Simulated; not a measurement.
# Ru4Cr8, a composed functional: a self-consistent calculation at fixed positions

Program: an electronic-structure code (development build), plane waves with its own PAW datasets. The cell is disordered. It was generated, and needn't be a real material.

## Input

Lengths are in Å, energies in eV and positions fractional. Keys for the starting density, mixing and convergence are left out.

```yaml
crystal:
  lattice:
    - [6.875007, -0.286889, 0.111072]
    - [0.302043, 7.872383, 0.187042]
    - [-1.149211, 1.26562, 6.557535]
  atoms:
    - { symbol: Ru, position: [0.088532, 0.497118, 0.04054] }
    - { symbol: Ru, position: [0.482512, 0.633694, 0.925996] }
    - { symbol: Ru, position: [0.718982, 0.086407, 0.938183] }
    - { symbol: Ru, position: [0.839249, 0.791242, 0.717751] }
    - { symbol: Cr, position: [0.401606, 0.350389, 0.663869] }
    - { symbol: Cr, position: [0.365632, 0.187541, 0.239854] }
    - { symbol: Cr, position: [0.092424, 0.699889, 0.405166] }
    - { symbol: Cr, position: [0.740853, 0.356494, 0.222315] }
    - { symbol: Cr, position: [0.564335, 0.653563, 0.383669] }
    - { symbol: Cr, position: [0.341071, 0.956434, 0.628263] }
    - { symbol: Cr, position: [0.992429, 0.201228, 0.613144] }
    - { symbol: Cr, position: [0.15419, 0.940972, 0.007791] }
kpoints:
  mp_grid: { grid: [3, 3, 3], shift: [0.0, 0.5, 0.5] }
magnetization:
  spin_polarized: false
scf:
  occupations: { method: gaussian, width: 0.0628 }
  lower_state_search: "off"
hamiltonian:
  pseudopotentials: { kind: paw }
  xc: { exchange: b88, correlation: pbe }
basis:
  ecutwfc: 420
```

## Result

- Free energy: -50611.1378 eV per cell, -4217.5948 eV per atom (its zero depends on the PAW datasets)
- Energy extrapolated to zero smearing: -50611.0929 eV per cell
- Valence electrons: 176
- k-points at the start of the run: 14
- Spin: not polarised

Electrons near each atom are the smooth valence density's integral over a sphere (radii in Å: Ru 1.40, Cr 1.40). The spheres may overlap, only waves up to 11 Å⁻¹ are summed, and the values aren't ionic charges.

| Atom | Electrons |
|---|---|
| Ru 1 | 14.46 |
| Ru 2 | 14.50 |
| Ru 3 | 14.46 |
| Ru 4 | 14.48 |
| Cr 5 | 12.58 |
| Cr 6 | 12.64 |
| Cr 7 | 12.56 |
| Cr 8 | 12.67 |
| Cr 9 | 12.57 |
| Cr 10 | 12.67 |
| Cr 11 | 12.61 |
| Cr 12 | 12.63 |

Long-wave Fourier components of the smooth valence density, as its integral over the cell times exp(-iG·r), in electrons:

| h k l | d, Å | Re | Im |
|---|---|---|---|
| 0 1 0 | 7.713 | -1.78 | 3.46 |
| 1 0 0 | 6.788 | -4.81 | -9.66 |
| 0 0 1 | 6.545 | 7.74 | 9.16 |
| 0 1 1 | 5.588 | -8.36 | 17.2 |
| 1 1 0 | 5.176 | 8.69 | -0.34 |
| 1 0 -1 | 5.154 | 4.34 | 3.49 |
| 1 -1 0 | 5.019 | 5.58 | -7.66 |
| 1 -1 -1 | 4.588 | 5.33 | -9.19 |
| 0 1 -1 | 4.551 | 8.04 | -23.0 |
| 1 0 1 | 4.367 | -0.40 | 6.97 |
| 1 1 1 | 4.084 | 1.71 | 7.39 |
| 1 1 -1 | 4.035 | 15.4 | 10.6 |
| 0 2 0 | 3.856 | -11.6 | -12.3 |
| 0 2 1 | 3.668 | 22.9 | 0.12 |

This state isn't known to be the ground state.
